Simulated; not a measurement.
# O6Cl2Be4B2, a composed functional: a self-consistent calculation at fixed positions

Program: an electronic-structure code (development build), plane waves with its own PAW datasets. The cell is a known structure type with other elements put in, then strained and with its atoms displaced. It was generated, and needn't be a real material.

## Input

Lengths are in Å, energies in eV and positions fractional. Keys for the starting density, mixing and convergence are left out.

```yaml
crystal:
  lattice:
    - [4.106688, 2.386672, 0.015858]
    - [4.105962, -2.385414, 0.005797]
    - [2.706236, -0.018428, -8.904673]
  atoms:
    - { symbol: O, position: [0.082259, 0.899288, 0.251991] }
    - { symbol: O, position: [0.909566, 0.072392, 0.748244] }
    - { symbol: Cl, position: [0.472779, 0.964071, 0.001082] }
    - { symbol: Cl, position: [0.997939, 0.516965, 0.494539] }
    - { symbol: Be, position: [0.431797, 0.963052, 0.176266] }
    - { symbol: Be, position: [0.04879, 0.555429, 0.326501] }
    - { symbol: Be, position: [0.56328, 0.052084, 0.824483] }
    - { symbol: Be, position: [0.959187, 0.406251, 0.67776] }
    - { symbol: B, position: [0.728293, 0.284383, 0.238286] }
    - { symbol: B, position: [0.256737, 0.757682, 0.759495] }
    - { symbol: O, position: [0.564009, 0.760167, 0.753543] }
    - { symbol: O, position: [0.248886, 0.44882, 0.752685] }
    - { symbol: O, position: [0.466527, 0.265033, 0.239406] }
    - { symbol: O, position: [0.716036, 0.590095, 0.271013] }
kpoints:
  mp_grid: { grid: [5, 5, 2], shift: [0.0, 0.0, 0.0] }
magnetization:
  spin_polarized: false
scf:
  occupations: { method: fermi_dirac }
  lower_state_search: "off"
hamiltonian:
  pseudopotentials: { kind: paw }
  xc: { exchange: r2scan, correlation: pbe }
basis:
  ecutwfc: 500
```

## Result

- Free energy: -6273.8253 eV per cell, -448.1304 eV per atom (its zero depends on the PAW datasets)
- Energy extrapolated to zero smearing: -6273.8253 eV per cell
- Valence electrons: 64
- k-points at the start of the run: 26
- Spin: not polarised

Electrons near each atom are the smooth valence density's integral over a sphere (radii in Å: O 0.95, Cl 1.28, Be 1.31, B 1.15). The spheres may overlap, only waves up to 11 Å⁻¹ are summed, and the values aren't ionic charges.

| Atom | Electrons |
|---|---|
| O 1 | 5.76 |
| O 2 | 5.85 |
| Cl 3 | 6.77 |
| Cl 4 | 6.79 |
| Be 5 | 3.83 |
| Be 6 | 4.39 |
| Be 7 | 4.30 |
| Be 8 | 3.66 |
| B 9 | 4.21 |
| B 10 | 3.83 |
| O 11 | 5.89 |
| O 12 | 5.84 |
| O 13 | 6.01 |
| O 14 | 5.84 |

Long-wave Fourier components of the smooth valence density, as its integral over the cell times exp(-iG·r), in electrons:

| h k l | d, Å | Re | Im |
|---|---|---|---|
| 0 0 1 | 8.912 | 0.02 | -0.22 |
| 0 0 2 | 4.456 | -27.6 | 1.44 |
| 1 0 0 | 4.082 | -2.17 | 0.26 |
| 0 1 0 | 4.077 | -0.82 | 3.40 |
| 1 1 1 | 4.055 | 0.60 | -2.70 |
| 0 1 1 | 3.943 | 8.66 | 1.22 |
| 1 0 1 | 3.936 | -7.44 | -0.36 |
| 1 1 0 | 3.932 | -4.47 | 0.10 |
| 1 0 -1 | 3.522 | -13.7 | -2.68 |
| 0 1 -1 | 3.510 | 12.2 | -1.27 |
| 1 1 2 | 3.489 | -13.0 | -3.66 |
| 0 1 2 | 3.267 | -1.55 | -1.93 |
| 1 1 -1 | 3.267 | 0.26 | 0.34 |
| 1 0 2 | 3.256 | 1.04 | -0.88 |

This state isn't known to be the ground state.
